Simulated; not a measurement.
# K2Sb4Mn4Eu2F2, a composed functional: a self-consistent calculation at fixed positions

Program: an electronic-structure code (development build), plane waves with its own PAW datasets. The cell is a stack of two films. It was generated, and needn't be a real material.

## Input

Lengths are in Å, energies in eV and positions fractional. Keys for the starting density, mixing and convergence are left out.

```yaml
crystal:
  lattice:
    - [8.666998, 0.006853, -0.0055]
    - [0.00349, 4.415698, -0.001554]
    - [-0.006073, -0.003369, 9.580559]
  atoms:
    - { symbol: K, position: [0.643767, 0.614399, 0.3387] }
    - { symbol: K, position: [0.306352, 0.071035, 0.106535] }
    - { symbol: Sb, position: [0.178932, 0.616404, 0.346828] }
    - { symbol: Sb, position: [0.773152, 0.114094, 0.115876] }
    - { symbol: Mn, position: [0.967429, 0.592355, 0.122886] }
    - { symbol: Mn, position: [0.972307, 0.090632, 0.340109] }
    - { symbol: Sb, position: [0.343575, 0.006915, 0.619244] }
    - { symbol: Sb, position: [0.713744, 0.521693, 0.828159] }
    - { symbol: Eu, position: [0.145128, 0.542946, 0.846456] }
    - { symbol: Eu, position: [0.867932, 0.049941, 0.601084] }
    - { symbol: Mn, position: [0.510478, 0.055654, 0.837819] }
    - { symbol: Mn, position: [0.513343, 0.550684, 0.600632] }
    - { symbol: F, position: [0.023172, 0.544925, 0.603003] }
    - { symbol: F, position: [0.026142, 0.03366, 0.836808] }
kpoints:
  mp_grid: { grid: [2, 4, 2], shift: [0.0, 0.0, 0.0] }
magnetization:
  spin_polarized: false
scf:
  occupations: { method: fermi_dirac, width: 0.0189 }
  lower_state_search: "off"
hamiltonian:
  pseudopotentials: { kind: paw }
  xc: { exchange: { rpbe: 0.55, slater: 0.45 }, correlation: pbe }
basis:
  ecutwfc: 420
```

## Result

- Free energy: -62939.2826 eV per cell, -4495.6630 eV per atom (its zero depends on the PAW datasets)
- Energy extrapolated to zero smearing: -62939.1901 eV per cell
- Valence electrons: 186
- k-points at the start of the run: 12
- Spin: not polarised

Electrons near each atom are the smooth valence density's integral over a sphere (radii in Å: K 1.40, Sb 1.40, Mn 1.40, Eu 1.40, F 0.96). The spheres may overlap, only waves up to 11 Å⁻¹ are summed, and the values aren't ionic charges.

| Atom | Electrons |
|---|---|
| K 1 | 7.91 |
| K 2 | 7.88 |
| Sb 3 | 13.00 |
| Sb 4 | 13.07 |
| Mn 5 | 14.12 |
| Mn 6 | 14.20 |
| Sb 7 | 13.17 |
| Sb 8 | 13.05 |
| Eu 9 | 14.66 |
| Eu 10 | 14.70 |
| Mn 11 | 14.14 |
| Mn 12 | 14.21 |
| F 13 | 6.64 |
| F 14 | 6.65 |

Long-wave Fourier components of the smooth valence density, as its integral over the cell times exp(-iG·r), in electrons:

| h k l | d, Å | Re | Im |
|---|---|---|---|
| 0 0 1 | 9.581 | -6.23 | 19.8 |
| 1 0 0 | 8.667 | 22.4 | 6.57 |
| 1 0 -1 | 6.431 | 1.25 | 32.8 |
| 1 0 1 | 6.423 | 6.92 | -18.7 |
| 0 0 2 | 4.790 | -18.9 | -5.87 |
| 0 1 0 | 4.416 | 1.11 | 2.31 |
| 2 0 0 | 4.333 | 16.2 | -0.18 |
| 1 0 -2 | 4.195 | -13.7 | -4.12 |
| 1 0 2 | 4.190 | 6.73 | 3.83 |
| 0 1 -1 | 4.011 | -2.90 | -6.71 |
| 0 1 1 | 4.009 | 1.26 | -7.18 |
| 2 0 -1 | 3.950 | -16.5 | -20.4 |
| 2 0 1 | 3.946 | -7.86 | 0.93 |
| 1 1 0 | 3.937 | 6.95 | 4.39 |

This state isn't known to be the ground state.
